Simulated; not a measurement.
# Fe2GeBe, PBE with spin-orbit coupling: a self-consistent calculation at fixed positions

Program: an electronic-structure code (development build), plane waves with its own PAW datasets. The cell is a known structure type with other elements put in, then strained and with its atoms displaced. It was generated, and needn't be a real material.

## Input

Lengths are in Å, energies in eV and positions fractional. Keys for the starting density, mixing and convergence are left out.

```yaml
crystal:
  lattice:
    - [-0.097324, 2.938794, 2.792334]
    - [2.703952, 0.026499, 2.668512]
    - [2.643064, 2.754083, 0.087387]
  atoms:
    - { symbol: Fe, position: [0.165031, 0.270664, 0.301353] }
    - { symbol: Fe, position: [0.659198, 0.777263, 0.774156] }
    - { symbol: Ge, position: [0.995124, 0.039664, 0.997311] }
    - { symbol: Be, position: [0.468578, 0.547877, 0.454284] }
kpoints:
  mp_grid: { grid: [5, 6, 6], shift: [0.5, 0.5, 0.0] }
magnetization:
  noncollinear: true
  spin_orbit: true
scf:
  occupations: { method: gaussian, width: 0.0184 }
hamiltonian:
  pseudopotentials: { kind: paw_fr }
  xc: pbe
basis:
  ecutwfc: 420
```

## Result

- Free energy: -13348.6422 eV per cell, -3337.1606 eV per atom (its zero depends on the PAW datasets)
- Energy extrapolated to zero smearing: -13348.6418 eV per cell
- Valence electrons: 48
- k-points at the start of the run: 90
- Spin: spinor wavefunctions, with every site's spin moment under 0.01 μB

Electrons near each atom are the smooth valence density's integral over a sphere (radii in Å: Fe 1.40, Ge 1.40, Be 1.31). The spheres may overlap, only waves up to 11 Å⁻¹ are summed, and the values aren't ionic charges.

| Atom | Electrons |
|---|---|
| Fe 1 | 16.41 |
| Fe 2 | 16.35 |
| Ge 3 | 13.95 |
| Be 4 | 2.43 |

Long-wave Fourier components of the smooth valence density, as its integral over the cell times exp(-iG·r), in electrons:

| h k l | d, Å | Re | Im |
|---|---|---|---|
| 1 0 0 | 3.322 | 9.08 | -0.07 |
| 1 1 1 | 3.173 | 11.1 | -1.81 |
| 0 1 0 | 3.131 | 9.46 | -2.32 |
| 0 0 1 | 3.044 | 7.22 | 0.44 |
| 1 0 1 | 2.824 | -11.2 | -6.15 |
| 0 1 1 | 2.719 | -10.6 | 6.11 |
| 1 1 0 | 2.681 | -10.4 | -10.5 |
| 2 1 1 | 2.022 | 20.0 | 9.84 |
| 1 -1 0 | 2.016 | 20.0 | 13.0 |
| 1 0 -1 | 1.919 | 18.3 | 11.4 |
| 1 1 2 | 1.906 | 22.5 | -2.40 |
| 1 2 1 | 1.899 | 22.1 | -2.83 |
| 0 1 -1 | 1.874 | 22.1 | -0.49 |
| 2 0 1 | 1.756 | 7.67 | 1.87 |

A later search on this cell and these settings reached a state 14 meV per atom lower, so the state above isn't the ground state.
